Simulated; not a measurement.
# Sr2Tb2F12, PBE: a self-consistent calculation at fixed positions

Program: an electronic-structure code (development build), plane waves with its own PAW datasets. The cell is disordered. It was generated, and needn't be a real material.

## Input

Lengths are in Å, energies in eV and positions fractional. Keys for the starting density, mixing and convergence are left out.

```yaml
crystal:
  lattice:
    - [6.1418, -0.635209, -0.185874]
    - [-0.212253, 6.836258, 1.038784]
    - [1.020098, -0.118787, 6.17258]
  atoms:
    - { symbol: Sr, position: [0.461745, 0.794681, 0.526929] }
    - { symbol: Sr, position: [0.766394, 0.895283, 0.966883] }
    - { symbol: Tb, position: [0.28325, 0.125743, 0.107074] }
    - { symbol: Tb, position: [0.197514, 0.61246, 0.088521] }
    - { symbol: F, position: [0.176555, 0.312237, 0.460339] }
    - { symbol: F, position: [0.879313, 0.289352, 0.231119] }
    - { symbol: F, position: [0.136931, 0.082815, 0.678992] }
    - { symbol: F, position: [0.625153, 0.376995, 0.193805] }
    - { symbol: F, position: [0.338074, 0.297538, 0.679379] }
    - { symbol: F, position: [0.923098, 0.459665, 0.472168] }
    - { symbol: F, position: [0.590229, 0.340698, 0.487017] }
    - { symbol: F, position: [0.567852, 0.158004, 0.723239] }
    - { symbol: F, position: [0.940956, 0.791354, 0.372863] }
    - { symbol: F, position: [0.930319, 0.262312, 0.715111] }
    - { symbol: F, position: [0.144504, 0.468471, 0.707701] }
    - { symbol: F, position: [0.769968, 0.583634, 0.285191] }
kpoints:
  mp_grid: { grid: [3, 3, 3], shift: [0.0, 0.0, 0.0] }
magnetization:
  spin_polarized: false
scf:
  occupations: { method: fermi_dirac }
  lower_state_search: "off"
hamiltonian:
  pseudopotentials: { kind: paw }
  xc: pbe
basis:
  ecutwfc: 420
```

## Result

- Free energy: -36641.4431 eV per cell, -2290.0902 eV per atom (its zero depends on the PAW datasets)
- Energy extrapolated to zero smearing: -36640.3668 eV per cell
- Valence electrons: 142
- k-points at the start of the run: 14
- Spin: not polarised

Electrons near each atom are the smooth valence density's integral over a sphere (radii in Å: Sr 1.40, Tb 1.40, F 0.96). The spheres may overlap, only waves up to 11 Å⁻¹ are summed, and the values aren't ionic charges.

| Atom | Electrons |
|---|---|
| Sr 1 | 7.93 |
| Sr 2 | 7.97 |
| Tb 3 | 16.68 |
| Tb 4 | 16.72 |
| F 5 | 6.60 |
| F 6 | 6.60 |
| F 7 | 6.61 |
| F 8 | 6.59 |
| F 9 | 6.58 |
| F 10 | 6.51 |
| F 11 | 6.53 |
| F 12 | 6.60 |
| F 13 | 6.63 |
| F 14 | 6.55 |
| F 15 | 6.61 |
| F 16 | 6.64 |

Long-wave Fourier components of the smooth valence density, as the integral over the cell of the density times exp(-iG·r), in electrons:

| h k l | d, Å | Re | Im |
|---|---|---|---|
| 0 1 0 | 6.780 | -14.9 | -26.6 |
| 0 0 1 | 6.135 | -6.06 | -11.9 |
| 1 0 0 | 6.046 | 10.6 | -16.7 |
| 0 1 1 | 4.919 | 24.6 | 22.7 |
| 1 -1 0 | 4.909 | -3.94 | -6.80 |
| 1 0 1 | 4.682 | 5.50 | -16.0 |
| 0 1 -1 | 4.252 | -1.22 | -3.46 |
| 1 1 0 | 4.199 | -16.7 | 1.09 |
| 1 0 -1 | 4.009 | -9.00 | -8.02 |
| 1 -1 1 | 3.870 | -21.9 | 3.26 |
| 1 1 1 | 3.835 | -4.15 | 8.71 |
| 1 -1 -1 | 3.796 | 17.7 | -0.05 |
| 0 2 0 | 3.390 | -14.3 | -2.72 |
| 1 1 -1 | 3.185 | 9.88 | 15.3 |

This state isn't known to be the ground state. Spin polarisation was switched off, and a magnetic state may lie much lower.
